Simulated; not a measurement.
# F12Ti4, PBE: a self-consistent calculation at fixed positions

Program: an electronic-structure code (development build), plane waves with its own PAW datasets. The cell is strained, with displaced atoms. It was generated, and needn't be a real material.

## Input

Lengths are in Å, energies in eV and positions fractional. Keys for the starting density, mixing and convergence are left out.

```yaml
crystal:
  lattice:
    - [5.456065, 3.049379, -4.477733]
    - [-2.708537, 4.698705, 0.109286]
    - [2.654739, 1.640778, 4.470244]
  atoms:
    - { symbol: F, position: [0.042776, 0.711314, 0.782191] }
    - { symbol: F, position: [0.526316, 0.238807, 0.278781] }
    - { symbol: F, position: [0.250703, 0.054249, 0.999339] }
    - { symbol: F, position: [0.751601, 0.568418, 0.491208] }
    - { symbol: F, position: [0.467987, 0.713303, 0.223877] }
    - { symbol: F, position: [0.96919, 0.213381, 0.729162] }
    - { symbol: F, position: [0.459596, 0.780871, 0.729458] }
    - { symbol: F, position: [0.960632, 0.274859, 0.230954] }
    - { symbol: F, position: [0.255752, 0.449244, 0.503304] }
    - { symbol: F, position: [0.758726, 0.960521, 0.007978] }
    - { symbol: F, position: [0.032675, 0.787084, 0.296065] }
    - { symbol: F, position: [0.536373, 0.283571, 0.781166] }
    - { symbol: Ti, position: [0.999177, 0.990616, 0.004453] }
    - { symbol: Ti, position: [0.499334, 0.515434, 0.506321] }
    - { symbol: Ti, position: [0.007307, 0.506352, 0.487966] }
    - { symbol: Ti, position: [0.502213, 0.993174, 0.003316] }
kpoints:
  mp_grid: { grid: [3, 4, 4], shift: [0.0, 0.5, 0.0] }
magnetization:
  spin_polarized: false
scf:
  occupations: { method: fermi_dirac }
  lower_state_search: "off"
hamiltonian:
  pseudopotentials: { kind: paw }
  xc: pbe
basis:
  ecutwfc: 420
```

## Result

- Free energy: -19718.1664 eV per cell, -1232.3854 eV per atom (its zero depends on the PAW datasets)
- Energy extrapolated to zero smearing: -19717.9402 eV per cell
- Valence electrons: 132
- k-points at the start of the run: 24
- Spin: not polarised

Electrons near each atom are the smooth valence density's integral over a sphere (radii in Å: F 0.96, Ti 1.40). The spheres may overlap, only waves up to 11 Å⁻¹ are summed, and the values aren't ionic charges.

| Atom | Electrons |
|---|---|
| F 1 | 6.73 |
| F 2 | 6.73 |
| F 3 | 6.75 |
| F 4 | 6.75 |
| F 5 | 6.79 |
| F 6 | 6.75 |
| F 7 | 6.76 |
| F 8 | 6.74 |
| F 9 | 6.77 |
| F 10 | 6.78 |
| F 11 | 6.80 |
| F 12 | 6.75 |
| Ti 13 | 11.82 |
| Ti 14 | 11.89 |
| Ti 15 | 11.76 |
| Ti 16 | 11.60 |

Long-wave Fourier components of the smooth valence density, as the integral over the cell of the density times exp(-iG·r), in electrons:

| h k l | d, Å | Re | Im |
|---|---|---|---|
| 1 0 0 | 7.686 | 0.06 | -0.95 |
| 0 0 1 | 5.448 | -0.27 | -1.16 |
| 0 1 0 | 5.420 | -0.36 | 2.04 |
| 1 -1 0 | 4.476 | -0.64 | 1.00 |
| 1 0 -1 | 4.470 | -1.92 | 1.54 |
| 1 0 1 | 4.420 | 1.10 | -0.12 |
| 1 1 0 | 4.384 | 4.49 | 0.80 |
| 0 1 1 | 3.909 | 54.8 | -1.57 |
| 2 0 0 | 3.843 | 53.1 | 0.77 |
| 0 1 -1 | 3.779 | 54.4 | -1.99 |
| 1 -1 -1 | 3.519 | -0.55 | 1.00 |
| 1 1 1 | 3.450 | 0.72 | 0.22 |
| 1 -1 1 | 3.401 | -1.58 | -1.45 |
| 1 1 -1 | 3.382 | 0.87 | -0.72 |

This state isn't known to be the ground state.
